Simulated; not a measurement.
# P2OsYb5, PBE +U: a self-consistent calculation at fixed positions

Program: an electronic-structure code (development build), plane waves with its own PAW datasets. The cell is a crystal's, with a point defect. It was generated, and needn't be a real material.

## Input

Lengths are in Å, energies in eV and positions fractional. Keys for the starting density, mixing and convergence are left out.

```yaml
crystal:
  lattice:
    - [7.54344, 0.115653, -0.134775]
    - [-3.671561, 6.728103, 0.113565]
    - [-0.06828, 0.027014, 3.812921]
  atoms:
    - { symbol: P, position: [0.309444, 0.640674, 0.990144] }
    - { symbol: P, position: [0.653227, 0.318499, 0.010635] }
    - { symbol: Os, position: [0.985094, 0.007907, 0.503038] }
    - { symbol: Yb, position: [0.60137, 0.970382, 0.520614] }
    - { symbol: Yb, position: [0.373234, 0.368469, 0.479635] }
    - { symbol: Yb, position: [0.237961, 0.992183, 0.951592] }
    - { symbol: Yb, position: [0.76765, 0.758051, 0.017352] }
    - { symbol: Yb, position: [0.005107, 0.262449, 0.959281] }
kpoints:
  mp_grid: { grid: [3, 3, 5], shift: [0.0, 0.0, 0.0] }
magnetization:
  spin_polarized: false
scf:
  occupations: { method: fermi_dirac }
hamiltonian:
  pseudopotentials: { kind: paw }
  xc: pbe
  hubbard:
    projectors: all-electron-ortho-atomic
    sites: [{ species: Yb, l: f, u_eff: 5.37 }]
basis:
  ecutwfc: 420
```

## Result

- Free energy: -81870.1830 eV per cell, -10233.7729 eV per atom (its zero depends on the PAW datasets)
- Energy extrapolated to zero smearing: -81870.1330 eV per cell
- Valence electrons: 146
- k-points at the start of the run: 23
- Spin: not polarised

Electrons near each atom are the smooth valence density's integral over a sphere (radii in Å: P 1.39, Os 1.40, Yb 1.40). The spheres may overlap, only waves up to 11 Å⁻¹ are summed, and the values aren't ionic charges.

| Atom | Electrons |
|---|---|
| P 1 | 4.39 |
| P 2 | 4.36 |
| Os 3 | 15.27 |
| Yb 4 | 22.24 |
| Yb 5 | 22.23 |
| Yb 6 | 22.39 |
| Yb 7 | 22.39 |
| Yb 8 | 22.43 |

Eigenvalues of the Hubbard occupation matrices (for one spin):

- Yb 4 4f: 0.99 0.99 0.99 0.99 0.99 0.99 1.00
- Yb 5 4f: 0.98 0.99 0.99 0.99 0.99 0.99 0.99
- Yb 6 4f: 0.98 0.98 0.99 0.99 0.99 0.99 0.99
- Yb 7 4f: 0.98 0.99 0.99 0.99 0.99 0.99 0.99
- Yb 8 4f: 0.98 0.98 0.99 0.99 0.99 0.99 0.99

Long-wave Fourier components of the smooth valence density, as its integral over the cell times exp(-iG·r), in electrons:

| h k l | d, Å | Re | Im |
|---|---|---|---|
| 0 1 0 | 6.783 | 37.9 | -12.3 |
| 1 0 0 | 6.676 | 3.45 | -2.53 |
| 1 -1 0 | 6.505 | 38.2 | 16.1 |
| 1 1 0 | 3.931 | -19.2 | -5.41 |
| 1 -2 0 | 3.827 | -24.4 | -8.24 |
| 0 0 1 | 3.811 | 11.6 | 8.51 |
| 2 -1 0 | 3.769 | -10.5 | 6.86 |
| 0 2 0 | 3.392 | 5.87 | 28.6 |
| 1 0 -1 | 3.345 | 29.4 | -3.64 |
| 1 -1 -1 | 3.344 | 0.54 | -8.95 |
| 0 1 1 | 3.343 | 2.24 | 19.8 |
| 2 0 0 | 3.338 | -4.58 | 2.18 |
| 0 1 -1 | 3.302 | -5.17 | 2.31 |
| 1 0 1 | 3.275 | 38.3 | 5.51 |

This state isn't known to be the ground state.
